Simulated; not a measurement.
# Ti2O6As, PBE +U: a self-consistent calculation at fixed positions

Program: an electronic-structure code (development build), plane waves with its own PAW datasets. The cell is a known structure type with other elements put in, at an estimated volume. It was generated, and needn't be a real material.

## Input

Lengths are in Å, energies in eV and positions fractional. Keys for the starting density, mixing and convergence are left out.

```yaml
crystal:
  lattice:
    - [0.0, 3.74363217, 0.0]
    - [4.80778794, -1.87181609, 0.0]
    - [-1.48519648, 1.87181609, -6.03379754]
  atoms:
    - { symbol: Ti, position: [0.822, 0.2495, 0.6055], spin: 1.0 }
    - { symbol: Ti, position: [0.178, 0.7505, 0.3945], spin: 1.0 }
    - { symbol: O, position: [0.298, 0.185, 0.589] }
    - { symbol: O, position: [0.702, 0.815, 0.411] }
    - { symbol: As, position: [0.0, 0.0, 0.0] }
    - { symbol: O, position: [0.974, 0.634, 0.686] }
    - { symbol: O, position: [0.026, 0.366, 0.314] }
    - { symbol: O, position: [0.66, 0.203, 0.883] }
    - { symbol: O, position: [0.34, 0.797, 0.117] }
kpoints:
  mp_grid: { grid: [5, 4, 3], shift: [0.5, 0.5, 0.0] }
magnetization:
  spin_polarized: true
scf:
  occupations: { method: cold, width: 0.0204 }
  lower_state_search: "off"
hamiltonian:
  pseudopotentials: { kind: paw }
  xc: pbe
  hubbard:
    projectors: all-electron-ortho-atomic
    sites: [{ l: d, u_eff: 4.14, site: 0 }, { l: d, u_eff: 4.14, site: 1 }]
basis:
  ecutwfc: 420
```

## Result

- Free energy: -13256.2278 eV per cell, -1472.9142 eV per atom (its zero depends on the PAW datasets)
- Energy extrapolated to zero smearing: -13256.2278 eV per cell
- Valence electrons: 75
- k-points at the start of the run: 30 (the crystal's symmetry wasn't imposed)
- Spin: collinear, with every site's spin moment under 0.01 μB

Electrons near each atom are the smooth valence density's integral over a sphere (radii in Å: Ti 1.40, O 0.95, As 1.40). The spheres may overlap, only waves up to 11 Å⁻¹ are summed, and the values aren't ionic charges.

| Atom | Electrons |
|---|---|
| Ti 1 | 12.51 |
| Ti 2 | 12.51 |
| O 3 | 5.79 |
| O 4 | 5.79 |
| As 5 | 13.35 |
| O 6 | 5.72 |
| O 7 | 5.72 |
| O 8 | 5.62 |
| O 9 | 5.62 |

Long-wave Fourier components of the smooth valence density, as its integral over the cell times exp(-iG·r), in electrons:

| h k l | d, Å | Re | Im |
|---|---|---|---|
| 0 0 1 | 6.034 | -8.59 | 0.00 |
| 0 1 0 | 4.668 | 12.3 | 0.00 |
| 0 1 -1 | 4.212 | -2.39 | 0.00 |
| 1 -1 1 | 3.421 | 18.7 | 0.00 |
| 1 0 0 | 3.421 | 18.7 | 0.00 |
| 0 1 1 | 3.327 | 25.2 | 0.00 |
| 1 -1 0 | 3.263 | -10.2 | 0.00 |
| 1 0 1 | 3.263 | -10.2 | 0.00 |
| 0 0 2 | 3.017 | 11.8 | 0.00 |
| 0 1 -2 | 2.865 | 23.0 | 0.00 |
| 1 -1 2 | 2.753 | 9.29 | 0.00 |
| 1 0 -1 | 2.753 | 9.29 | 0.00 |
| 1 0 2 | 2.521 | 1.51 | 0.00 |
| 1 -1 -1 | 2.521 | 1.51 | 0.00 |

This state isn't known to be the ground state.
